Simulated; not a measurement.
# Sr2Sn4As4S4Bi4Cl4, PBE: a self-consistent calculation at fixed positions

Program: an electronic-structure code (development build), plane waves with its own PAW datasets. The cell is a stack of two films. It was generated, and needn't be a real material.

## Input

Lengths are in Å, energies in eV and positions fractional. Keys for the starting density, mixing and convergence are left out.

```yaml
crystal:
  lattice:
    - [4.10852, -0.112282, -0.076147]
    - [1.313197, -9.640784, 0.086769]
    - [-0.290008, -0.174852, 15.422706]
  atoms:
    - { symbol: Sr, position: [0.18187, 0.750501, 0.023263] }
    - { symbol: Sr, position: [0.625222, 0.819416, 0.248517] }
    - { symbol: Sn, position: [0.486616, 0.158766, 0.07397] }
    - { symbol: Sn, position: [0.978586, 0.186074, 0.295667] }
    - { symbol: Sn, position: [0.363698, 0.42131, 0.199359] }
    - { symbol: Sn, position: [0.824076, 0.48197, 0.428827] }
    - { symbol: As, position: [0.779102, 0.551928, 0.109361] }
    - { symbol: As, position: [0.259861, 0.606007, 0.339996] }
    - { symbol: As, position: [0.060605, 0.997974, 0.157907] }
    - { symbol: As, position: [0.529583, 0.058327, 0.37622] }
    - { symbol: S, position: [0.032322, 0.084539, 0.492419] }
    - { symbol: S, position: [0.552281, 0.583691, 0.922054] }
    - { symbol: S, position: [0.045572, 0.493589, 0.749721] }
    - { symbol: S, position: [0.554064, 0.983417, 0.678758] }
    - { symbol: Bi, position: [0.050936, 0.168997, 0.649392] }
    - { symbol: Bi, position: [0.579745, 0.6772, 0.766901] }
    - { symbol: Bi, position: [0.05194, 0.401207, 0.913474] }
    - { symbol: Bi, position: [0.541458, 0.905895, 0.51963] }
    - { symbol: Cl, position: [0.042505, 0.857977, 0.854788] }
    - { symbol: Cl, position: [0.572092, 0.337347, 0.570435] }
    - { symbol: Cl, position: [0.035976, 0.727879, 0.592094] }
    - { symbol: Cl, position: [0.548618, 0.230103, 0.829323] }
kpoints:
  mp_grid: { grid: [5, 2, 2], shift: [0.5, 0.5, 0.5] }
magnetization:
  spin_polarized: false
scf:
  occupations: { method: methfessel_paxton, width: 0.0707 }
  lower_state_search: "off"
hamiltonian:
  pseudopotentials: { kind: paw }
  xc: pbe
basis:
  ecutwfc: 420
```

## Result

- Free energy: -108129.6429 eV per cell, -4914.9838 eV per atom (its zero depends on the PAW datasets)
- Energy extrapolated to zero smearing: -108129.6431 eV per cell
- Valence electrons: 248
- k-points at the start of the run: 10
- Spin: not polarised

Electrons near each atom are the smooth valence density's integral over a sphere (radii in Å: Sr 1.40, Sn 1.40, As 1.40, S 1.32, Bi 1.40, Cl 1.28). The spheres may overlap, only waves up to 11 Å⁻¹ are summed, and the values aren't ionic charges.

| Atom | Electrons |
|---|---|
| Sr 1 | 8.13 |
| Sr 2 | 8.08 |
| Sn 3 | 12.05 |
| Sn 4 | 12.19 |
| Sn 5 | 12.14 |
| Sn 6 | 12.07 |
| As 7 | 14.03 |
| As 8 | 14.04 |
| As 9 | 14.07 |
| As 10 | 14.18 |
| S 11 | 5.41 |
| S 12 | 5.49 |
| S 13 | 5.32 |
| S 14 | 5.33 |
| Bi 15 | 12.71 |
| Bi 16 | 12.73 |
| Bi 17 | 12.70 |
| Bi 18 | 12.85 |
| Cl 19 | 6.20 |
| Cl 20 | 6.23 |
| Cl 21 | 6.21 |
| Cl 22 | 6.16 |

Long-wave Fourier components of the smooth valence density, as its integral over the cell times exp(-iG·r), in electrons:

| h k l | d, Å | Re | Im |
|---|---|---|---|
| 0 0 1 | 15.411 | -5.79 | -26.4 |
| 0 1 0 | 9.599 | -4.16 | -5.25 |
| 0 1 1 | 8.237 | -29.8 | -1.52 |
| 0 1 -1 | 8.062 | -15.6 | 7.35 |
| 0 0 2 | 7.706 | -11.3 | -3.28 |
| 0 1 2 | 6.081 | -1.01 | -20.1 |
| 0 1 -2 | 5.940 | 7.53 | 20.3 |
| 0 0 3 | 5.137 | -6.97 | -8.88 |
| 0 2 0 | 4.800 | 22.4 | -25.5 |
| 0 2 1 | 4.614 | -18.8 | -26.8 |
| 0 1 3 | 4.575 | 9.74 | -3.69 |
| 0 2 -1 | 4.552 | 5.04 | 34.1 |
| 0 1 -3 | 4.485 | -7.16 | -11.0 |
| 0 2 2 | 4.118 | 9.40 | 16.0 |

This state isn't known to be the ground state.
